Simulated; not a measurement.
# EuVO3, PBEsol: a self-consistent calculation at fixed positions

Program: an electronic-structure code (development build), plane waves with its own PAW datasets. The cell is a known structure type with other elements put in, at an estimated volume. It was generated, and needn't be a real material.

## Input

Lengths are in Å, energies in eV and positions fractional. Keys for the starting density, mixing and convergence are left out.

```yaml
crystal:
  lattice:
    - [4.01547, 0.0, 0.0]
    - [0.0, 4.01547, 0.0]
    - [0.0, 0.0, 4.01547]
  atoms:
    - { symbol: Eu, position: [0.5, 0.5, 0.5], spin: 7, spin_axis: [0.0, 0.0, 1.0] }
    - { symbol: V, position: [0.0, 0.0, 0.0], spin: -2, spin_axis: [0.0, 0.0, 1.0] }
    - { symbol: O, position: [0.5, 0.0, 0.0] }
    - { symbol: O, position: [0.0, 0.5, 0.0] }
    - { symbol: O, position: [0.0, 0.0, 0.5] }
kpoints:
  mp_grid: { grid: [5, 5, 5], shift: [0.0, 0.0, 0.0] }
magnetization:
  noncollinear: true
  spin_orbit: false
scf:
  occupations: { method: fermi_dirac }
hamiltonian:
  pseudopotentials: { kind: paw }
  xc: pbesol
basis:
  ecutwfc: 420
```

## Result

- Free energy: -13238.2913 eV per cell, -2647.6583 eV per atom (its zero depends on the PAW datasets)
- Energy extrapolated to zero smearing: -13238.2115 eV per cell
- Valence electrons: 48
- k-points at the start of the run: 10
- Spin: spinor wavefunctions
- Total spin moment of the cell: about (0.0, 0.0, 5.7) μB

Electrons near each atom are the smooth valence density's integral over a sphere (radii in Å: Eu 1.40, V 1.40, O 0.95). The spheres may overlap, only waves up to 11 Å⁻¹ are summed, and the values aren't ionic charges. The spin moments are the program's own, under a smooth weight round each atom that overlaps its neighbours', so an atom can show some of a neighbour's spin and they needn't add up to the total.

| Atom | Electrons | Spin moment (x, y, z), μB |
|---|---|---|
| Eu 1 | 14.64 | 0.00, 0.00, 6.31 |
| V 2 | 12.79 | 0.00, 0.00, -0.86 |
| O 3 | 5.62 | 0.00, 0.00, -0.08 |
| O 4 | 5.62 | 0.00, 0.00, -0.08 |
| O 5 | 5.62 | 0.00, 0.00, -0.08 |

Long-wave Fourier components of the smooth valence density, as its integral over the cell times exp(-iG·r), in electrons:

| h k l | d, Å | Re | Im |
|---|---|---|---|
| 0 0 1 | 4.016 | 2.96 | 0.00 |
| 0 1 0 | 4.016 | 2.96 | 0.00 |
| 1 0 0 | 4.016 | 2.96 | 0.00 |
| 0 1 1 | 2.839 | 12.8 | 0.00 |
| 0 1 -1 | 2.839 | 12.8 | 0.00 |
| 1 0 1 | 2.839 | 12.8 | 0.00 |
| 1 0 -1 | 2.839 | 12.8 | 0.00 |
| 1 1 0 | 2.839 | 12.8 | 0.00 |
| 1 -1 0 | 2.839 | 12.8 | 0.00 |
| 1 1 1 | 2.318 | -11.6 | 0.00 |
| 1 1 -1 | 2.318 | -11.6 | 0.00 |
| 1 -1 1 | 2.318 | -11.6 | 0.00 |
| 1 -1 -1 | 2.318 | -11.6 | 0.00 |
| 0 0 2 | 2.008 | 20.7 | 0.00 |

This state isn't known to be the ground state.
